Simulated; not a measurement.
# H4Ti2Fe2, a composed functional +U: a self-consistent calculation at fixed positions

Program: an electronic-structure code (development build), plane waves with its own PAW datasets. The cell is strained, with displaced atoms. It was generated, and needn't be a real material.

## Input

Lengths are in Å, energies in eV and positions fractional. Keys for the starting density, mixing and convergence are left out.

```yaml
crystal:
  lattice:
    - [4.752062, -0.039916, -0.045516]
    - [-0.621407, 4.747071, 0.000399]
    - [-0.027408, -0.003147, 2.882874]
  atoms:
    - { symbol: H, position: [0.996985, 0.00169, 0.001826] }
    - { symbol: Ti, position: [0.263357, 0.220207, 0.512942] }
    - { symbol: Ti, position: [0.725677, 0.772513, 0.492677] }
    - { symbol: H, position: [0.51426, 0.991866, 0.982086] }
    - { symbol: H, position: [0.998093, 0.501215, 0.500244] }
    - { symbol: H, position: [0.492457, 0.501679, 0.998115] }
    - { symbol: Fe, position: [0.211595, 0.745661, 0.001602] }
    - { symbol: Fe, position: [0.8097, 0.256854, 0.982202] }
kpoints:
  mp_grid: { grid: [4, 4, 6], shift: [0.0, 0.5, 0.0] }
magnetization:
  spin_polarized: false
scf:
  occupations: { method: fermi_dirac }
  lower_state_search: "off"
hamiltonian:
  pseudopotentials: { kind: paw }
  xc:
    exchange: { pbe: { weight: 1.0, kappa: 0.633, mu: 0.137 } }
    correlation: pbe
  hubbard:
    projectors: all-electron-ortho-atomic
    sites:
      - { species: Fe, l: d, u_eff: 5.5 }
      - { species: Ti, l: d, u_eff: 5.19 }
basis:
  ecutwfc: 420
```

## Result

- Free energy: -13888.3151 eV per cell, -1736.0394 eV per atom (its zero depends on the PAW datasets)
- Energy extrapolated to zero smearing: -13888.2579 eV per cell
- Valence electrons: 60
- k-points at the start of the run: 48
- Spin: not polarised

Electrons near each atom are the smooth valence density's integral over a sphere (radii in Å: H 0.66, Ti 1.40, Fe 1.40). The spheres may overlap, only waves up to 11 Å⁻¹ are summed, and the values aren't ionic charges.

| Atom | Electrons |
|---|---|
| H 1 | 0.77 |
| Ti 2 | 10.98 |
| Ti 3 | 10.95 |
| H 4 | 0.71 |
| H 5 | 0.65 |
| H 6 | 0.67 |
| Fe 7 | 16.10 |
| Fe 8 | 16.16 |

Eigenvalues of the Hubbard occupation matrices (for one spin):

- Ti 2 3d: 0.11 0.15 0.21 0.42 0.54
- Ti 3 3d: 0.13 0.15 0.21 0.36 0.57
- Fe 7 3d: 0.27 0.62 0.86 0.90 0.90
- Fe 8 3d: 0.25 0.73 0.84 0.87 0.89

Long-wave Fourier components of the smooth valence density, as its integral over the cell times exp(-iG·r), in electrons:

| h k l | d, Å | Re | Im |
|---|---|---|---|
| 0 1 0 | 4.742 | 2.15 | 0.14 |
| 1 0 0 | 4.706 | 6.20 | -0.58 |
| 1 -1 0 | 3.598 | -8.42 | 1.80 |
| 1 1 0 | 3.131 | 7.22 | -2.51 |
| 0 0 1 | 2.882 | 9.82 | 1.48 |
| 1 0 -1 | 2.479 | 6.89 | -0.60 |
| 0 1 -1 | 2.466 | -3.61 | -0.11 |
| 0 1 1 | 2.460 | 0.38 | 0.00 |
| 1 0 1 | 2.437 | 6.01 | 0.04 |
| 0 2 0 | 2.371 | -28.5 | -0.18 |
| 2 0 0 | 2.353 | -25.1 | 1.31 |
| 1 -1 -1 | 2.264 | -27.4 | 1.86 |
| 1 -2 0 | 2.246 | 0.31 | 0.38 |
| 1 -1 1 | 2.236 | -27.5 | 0.30 |

A later search on this cell and these settings reached a state 17 meV per atom lower, so the state above isn't the ground state.
